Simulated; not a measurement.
# La2CuWO6, a composed functional: a self-consistent calculation at fixed positions

Program: an electronic-structure code (development build), plane waves with its own PAW datasets. The cell is a known structure type with other elements put in, then strained and with its atoms displaced. It was generated, and needn't be a real material.

## Input

Lengths are in Å, energies in eV and positions fractional. Keys for the starting density, mixing and convergence are left out.

```yaml
crystal:
  lattice:
    - [0.046323, 5.30127, 0.048134]
    - [5.252795, 0.046323, 0.052926]
    - [2.608485, 2.636442, -4.035125]
  atoms:
    - { symbol: La, position: [0.765147, 0.26249, 0.48836] }
    - { symbol: La, position: [0.252493, 0.748238, 0.505346] }
    - { symbol: Cu, position: [0.993344, 0.012432, 0.001715] }
    - { symbol: W, position: [0.498225, 0.504888, 0.003188] }
    - { symbol: O, position: [0.238639, 0.274886, 0.996391] }
    - { symbol: O, position: [0.278076, 0.760669, 0.002154] }
    - { symbol: O, position: [0.759326, 0.732418, 0.99906] }
    - { symbol: O, position: [0.728169, 0.233814, 0.013312] }
    - { symbol: O, position: [0.286268, 0.282146, 0.442518] }
    - { symbol: O, position: [0.71521, 0.724959, 0.56065] }
kpoints:
  mp_grid: { grid: [4, 4, 5], shift: [0.0, 0.5, 0.5] }
magnetization:
  spin_polarized: false
scf:
  occupations: { method: fermi_dirac, width: 0.0529 }
  lower_state_search: "off"
hamiltonian:
  pseudopotentials: { kind: paw }
  xc: { exchange: { rpw86: 0.83, rpbe: 0.17 }, correlation: pbe }
basis:
  ecutwfc: 420
```

## Result

- Free energy: -33134.9738 eV per cell, -3313.4974 eV per atom (its zero depends on the PAW datasets)
- Energy extrapolated to zero smearing: -33134.9460 eV per cell
- Valence electrons: 91
- k-points at the start of the run: 40
- Spin: not polarised

Electrons near each atom are the smooth valence density's integral over a sphere (radii in Å: La 1.40, Cu 1.40, W 1.40, O 0.95). The spheres may overlap, only waves up to 11 Å⁻¹ are summed, and the values aren't ionic charges.

| Atom | Electrons |
|---|---|
| La 1 | 8.23 |
| La 2 | 8.22 |
| Cu 3 | 19.68 |
| W 4 | 15.04 |
| O 5 | 5.86 |
| O 6 | 5.93 |
| O 7 | 5.88 |
| O 8 | 5.90 |
| O 9 | 5.89 |
| O 10 | 5.88 |

Long-wave Fourier components of the smooth valence density, as its integral over the cell times exp(-iG·r), in electrons:

| h k l | d, Å | Re | Im |
|---|---|---|---|
| 1 0 0 | 4.483 | 3.83 | 0.61 |
| 0 1 0 | 4.458 | 3.60 | -0.90 |
| 1 0 1 | 4.410 | 4.79 | 0.73 |
| 0 1 1 | 4.378 | 3.71 | -0.93 |
| 0 0 1 | 4.085 | 24.6 | -0.87 |
| 1 1 1 | 3.763 | 23.6 | -1.17 |
| 1 -1 0 | 3.699 | 23.5 | 3.33 |
| 1 1 0 | 2.806 | 19.8 | -0.94 |
| 1 -1 1 | 2.744 | 19.0 | 2.69 |
| 1 -1 -1 | 2.740 | 19.3 | 1.74 |
| 1 1 2 | 2.731 | 19.1 | -2.09 |
| 2 0 1 | 2.650 | 18.4 | 0.76 |
| 0 2 1 | 2.626 | 18.0 | -3.17 |
| 1 0 -1 | 2.440 | 10.3 | 0.52 |

This state isn't known to be the ground state.
